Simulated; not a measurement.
# Mn2Pb2O6, a composed functional: a self-consistent calculation at fixed positions

Program: an electronic-structure code (development build), plane waves with its own PAW datasets. The cell is a known structure type with other elements put in, at an estimated volume. It was generated, and needn't be a real material.

## Input

Lengths are in Å, energies in eV and positions fractional. Keys for the starting density, mixing and convergence are left out.

```yaml
crystal:
  lattice:
    - [0.0, -3.10745, 4.533566]
    - [2.565526, -1.753369, -4.533566]
    - [3.322049, 1.753369, 4.533566]
  atoms:
    - { symbol: Mn, position: [0.6383, 0.3617, 0.0851] }
    - { symbol: Mn, position: [0.3617, 0.6383, 0.9149] }
    - { symbol: Pb, position: [0.8488, 0.1512, 0.4536] }
    - { symbol: Pb, position: [0.1512, 0.8488, 0.5464] }
    - { symbol: O, position: [0.04, 0.557, 0.744] }
    - { symbol: O, position: [0.443, 0.227, 0.744] }
    - { symbol: O, position: [0.773, 0.96, 0.744] }
    - { symbol: O, position: [0.96, 0.443, 0.256] }
    - { symbol: O, position: [0.557, 0.773, 0.256] }
    - { symbol: O, position: [0.227, 0.04, 0.256] }
kpoints:
  mp_grid: { grid: [3, 3, 2], shift: [0, 0, 0] }
magnetization:
  spin_polarized: false
scf:
  occupations: { method: gaussian, width: 0.0895 }
hamiltonian:
  pseudopotentials: { kind: paw }
  xc: { preset: r2scan0, exx: 0.322 }
basis:
  ecutwfc: 500
```

## Result

The hybrid ran on the mesh above. Its free energy and density were then corrected to a 4×4×4 mesh, by adding the change that an r2SCAN run showed between the two meshes.

- Free energy: -35034.7824 eV per cell, -3503.4782 eV per atom (its zero depends on the PAW datasets)
- Valence electrons: 94
- k-points at the start of the run: 10
- Spin: not polarised

Electrons near each atom are the smooth valence density's integral over a sphere (radii in Å: Mn 1.40, Pb 1.40, O 0.95). The spheres may overlap, only waves up to 11 Å⁻¹ are summed, and the values aren't ionic charges.

| Atom | Electrons |
|---|---|
| Mn 1 | 13.93 |
| Mn 2 | 13.93 |
| Pb 3 | 12.28 |
| Pb 4 | 12.28 |
| O 5 | 5.72 |
| O 6 | 5.72 |
| O 7 | 5.72 |
| O 8 | 5.72 |
| O 9 | 5.72 |
| O 10 | 5.72 |

Long-wave Fourier components of the smooth valence density, as the integral over the cell of the density times exp(-iG·r), in electrons:

| h k l | d, Å | Re | Im |
|---|---|---|---|
| 0 0 1 | 4.959 | 0.38 | 0.00 |
| 0 1 0 | 4.534 | -2.33 | 0.00 |
| 1 0 0 | 4.534 | -2.34 | 0.00 |
| 1 -1 1 | 4.534 | -2.34 | 0.00 |
| 1 -1 0 | 4.009 | -14.1 | 0.00 |
| 0 1 -1 | 4.009 | -14.1 | 0.00 |
| 1 0 1 | 4.009 | -14.1 | 0.00 |
| 0 1 1 | 2.931 | -27.2 | 0.00 |
| 1 0 -1 | 2.931 | -27.2 | 0.00 |
| 1 -1 2 | 2.931 | -27.2 | 0.00 |
| 1 1 0 | 2.748 | 21.1 | 0.00 |
| 1 -2 1 | 2.748 | 21.1 | 0.00 |
| 2 -1 1 | 2.748 | 21.1 | 0.00 |
| 1 -1 -1 | 2.523 | 5.99 | 0.00 |

This state isn't known to be the ground state. Spin polarisation was switched off, and a magnetic state may lie much lower.
